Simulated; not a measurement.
# Er2S4, PBE +U: a self-consistent calculation at fixed positions

Program: an electronic-structure code (development build), plane waves with its own PAW datasets. The cell is a known structure type with other elements put in, at an estimated volume. It was generated, and needn't be a real material.

## Input

Lengths are in Å, energies in eV and positions fractional. Keys for the starting density, mixing and convergence are left out.

```yaml
crystal:
  lattice:
    - [0.0, 3.816883, 3.816883]
    - [3.816883, 0.0, 3.816883]
    - [3.816883, 3.816883, 0.0]
  atoms:
    - { symbol: Er, position: [0.0, 0.0, 0.0], spin: 3.0 }
    - { symbol: Er, position: [0.25, 0.25, 0.25], spin: -3.0 }
    - { symbol: S, position: [0.625, 0.625, 0.625] }
    - { symbol: S, position: [0.125, 0.625, 0.625] }
    - { symbol: S, position: [0.625, 0.625, 0.125] }
    - { symbol: S, position: [0.625, 0.125, 0.625] }
kpoints:
  mp_grid: { grid: [4, 4, 4], shift: [0.0, 0.0, 0.0] }
magnetization:
  spin_polarized: true
scf:
  occupations: { method: fermi_dirac }
hamiltonian:
  pseudopotentials: { kind: paw }
  xc: pbe
  hubbard:
    projectors: all-electron-ortho-atomic
    sites: [{ species: Er, l: f, u_eff: 5.77 }]
basis:
  ecutwfc: 420
```

## Result

- Free energy: -27782.7068 eV per cell, -4630.4511 eV per atom (its zero depends on the PAW datasets)
- Energy extrapolated to zero smearing: -27782.6585 eV per cell
- Valence electrons: 68
- k-points at the start of the run: 36 (the crystal's symmetry wasn't imposed)
- Spin: collinear
- Total spin moment of the cell: about 0.0 μB

Electrons near each atom are the smooth valence density's integral over a sphere (radii in Å: Er 1.40, S 1.32). The spheres may overlap, only waves up to 11 Å⁻¹ are summed, and the values aren't ionic charges. The spin moments are the program's own, from other spheres that don't overlap.

| Atom | Electrons | Spin moment, μB |
|---|---|---|
| Er 1 | 20.05 | 2.03 |
| Er 2 | 20.05 | -2.03 |
| S 3 | 5.27 | 0.00 |
| S 4 | 5.27 | 0.00 |
| S 5 | 5.27 | 0.00 |
| S 6 | 5.27 | 0.00 |

Long-wave Fourier components of the smooth valence density, as its integral over the cell times exp(-iG·r), in electrons:

| h k l | d, Å | Re | Im |
|---|---|---|---|
| 0 1 0 | 4.407 | 11.8 | -11.8 |
| 1 0 0 | 4.407 | 11.8 | -11.8 |
| 1 1 1 | 4.407 | 11.8 | 11.8 |
| 0 0 1 | 4.407 | 11.8 | -11.8 |
| 0 1 -1 | 2.699 | 27.1 | 0.00 |
| 1 0 -1 | 2.699 | 27.1 | 0.00 |
| 1 1 2 | 2.699 | 27.1 | 0.00 |
| 1 2 1 | 2.699 | 27.1 | 0.00 |
| 1 -1 0 | 2.699 | 27.1 | 0.00 |
| 2 1 1 | 2.699 | 27.1 | 0.00 |
| 2 2 1 | 2.302 | 14.1 | -14.1 |
| 0 1 2 | 2.302 | 14.1 | 14.1 |
| 0 2 1 | 2.302 | 14.1 | 14.1 |
| 1 0 2 | 2.302 | 14.1 | 14.1 |

This state isn't known to be the ground state. An open f shell has many self-consistent states, and a run often ends in a higher one.
